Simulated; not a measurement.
# Si2, PBE: a self-consistent calculation at fixed positions

Program: an electronic-structure code (development build), plane waves with its own PAW datasets. The system is an isolated atom, molecule or cluster in a periodic box.

## Input

Lengths are in Å, energies in eV and positions fractional. Keys for the starting density, mixing and convergence are left out.

```yaml
crystal:
  lattice:
    - [5.600664, 0.0, 0.0]
    - [0.0, 10.17405, 0.0]
    - [0.0, 0.0, 7.660736]
  atoms:
    - { symbol: Si, position: [0.584837, 0.146827, 0.927806] }
    - { symbol: Si, position: [0.640483, 0.395438, 0.697591] }
kpoints:
  mp_grid: { grid: [1, 1, 1], shift: [0.0, 0.0, 0.0] }
magnetization:
  spin_polarized: false
scf:
  occupations: { method: fermi_dirac }
  lower_state_search: "off"
hamiltonian:
  pseudopotentials: { kind: paw }
  xc: pbe
basis:
  ecutwfc: 420
```

## Result

- Free energy: -1264.0375 eV per cell, -632.0187 eV per atom (its zero depends on the PAW datasets)
- Energy extrapolated to zero smearing: -1263.9102 eV per cell
- Valence electrons: 8
- k-points at the start of the run: 1
- Spin: not polarised

Electrons near each atom are the smooth valence density's integral over a sphere (radii in Å: Si 1.40). The spheres may overlap, only waves up to 11 Å⁻¹ are summed, and the values aren't ionic charges.

| Atom | Electrons |
|---|---|
| Si 1 | 2.55 |
| Si 2 | 2.55 |

Long-wave Fourier components of the smooth valence density, as its integral over the cell times exp(-iG·r), in electrons:

| h k l | d, Å | Re | Im |
|---|---|---|---|
| 0 1 0 | 10.174 | -0.66 | -4.93 |
| 0 0 1 | 7.661 | 1.84 | 4.42 |
| 0 1 1 | 6.120 | 4.86 | -2.82 |
| 0 1 -1 | 6.120 | -0.46 | -0.12 |
| 1 0 0 | 5.601 | -4.14 | 3.54 |
| 0 2 0 | 5.087 | -0.10 | 0.03 |
| 1 1 0 | 4.906 | 2.10 | 1.88 |
| 1 -1 0 | 4.906 | -2.19 | -3.38 |
| 1 0 1 | 4.521 | -3.41 | -1.73 |
| 1 0 -1 | 4.521 | 0.86 | 2.64 |
| 0 2 1 | 4.238 | -1.58 | -2.03 |
| 0 2 -1 | 4.238 | 0.28 | -2.19 |
| 1 1 1 | 4.132 | -1.27 | 3.65 |
| 1 1 -1 | 4.132 | -0.30 | 0.14 |

This state isn't known to be the ground state.
